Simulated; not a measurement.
# GaSe4Na3, PBE with spin-orbit coupling: a self-consistent calculation at fixed positions

Program: an electronic-structure code (development build), plane waves with its own PAW datasets. The cell is a known structure type with other elements put in, then strained and with its atoms displaced. It was generated, and needn't be a real material.

## Input

Lengths are in Å, energies in eV and positions fractional. Keys for the starting density, mixing and convergence are left out.

```yaml
crystal:
  lattice:
    - [-3.703322, 3.762241, 3.733226]
    - [3.77858, -3.638912, 3.685155]
    - [3.830886, 3.766476, -3.609897]
  atoms:
    - { symbol: Ga, position: [0.971939, 0.976704, 0.96281] }
    - { symbol: Se, position: [0.36899, 0.392114, 0.385456] }
    - { symbol: Se, position: [0.599137, 0.98342, 0.999281] }
    - { symbol: Se, position: [0.995785, 0.012502, 0.647736] }
    - { symbol: Se, position: [0.98972, 0.625558, 0.986351] }
    - { symbol: Na, position: [0.00715, 0.514932, 0.502515] }
    - { symbol: Na, position: [0.522871, 0.02273, 0.490651] }
    - { symbol: Na, position: [0.496837, 0.472963, 0.995452] }
kpoints:
  mp_grid: { grid: [4, 4, 4], shift: [0.0, 0.0, 0.0] }
magnetization:
  noncollinear: true
  spin_orbit: true
scf:
  occupations: { method: fermi_dirac }
hamiltonian:
  pseudopotentials: { kind: paw_fr }
  xc: pbe
basis:
  ecutwfc: 420
```

## Result

- Free energy: -30124.3297 eV per cell, -3765.5412 eV per atom (its zero depends on the PAW datasets)
- Energy extrapolated to zero smearing: -30124.1963 eV per cell
- Valence electrons: 104
- k-points at the start of the run: 36
- Spin: spinor wavefunctions, with every site's spin moment under 0.01 μB

Electrons near each atom are the smooth valence density's integral over a sphere (radii in Å: Ga 1.40, Se 1.40, Na 1.40). The spheres may overlap, only waves up to 11 Å⁻¹ are summed, and the values aren't ionic charges.

| Atom | Electrons |
|---|---|
| Ga 1 | 12.28 |
| Se 2 | 14.80 |
| Se 3 | 14.86 |
| Se 4 | 15.09 |
| Se 5 | 14.93 |
| Na 6 | 8.19 |
| Na 7 | 8.18 |
| Na 8 | 8.21 |

Long-wave Fourier components of the smooth valence density, as its integral over the cell times exp(-iG·r), in electrons:

| h k l | d, Å | Re | Im |
|---|---|---|---|
| 0 0 1 | 5.439 | 12.2 | 5.77 |
| 1 0 0 | 5.369 | 10.4 | 1.76 |
| 0 1 0 | 5.361 | 10.5 | 1.44 |
| 1 -1 0 | 5.262 | 11.4 | 1.05 |
| 1 0 -1 | 5.259 | 11.7 | -3.99 |
| 0 1 -1 | 5.197 | 13.2 | -0.09 |
| 1 -1 -1 | 3.803 | -3.68 | -7.56 |
| 1 -1 1 | 3.761 | -1.86 | 0.23 |
| 1 1 -1 | 3.707 | -4.90 | -4.35 |
| 0 1 1 | 3.160 | 0.44 | 31.1 |
| 1 0 1 | 3.149 | -3.00 | 31.5 |
| 1 1 0 | 3.118 | -3.91 | 30.6 |
| 1 0 -2 | 3.083 | -8.14 | 21.6 |
| 2 -1 0 | 3.059 | 2.63 | -25.4 |

This state isn't known to be the ground state.
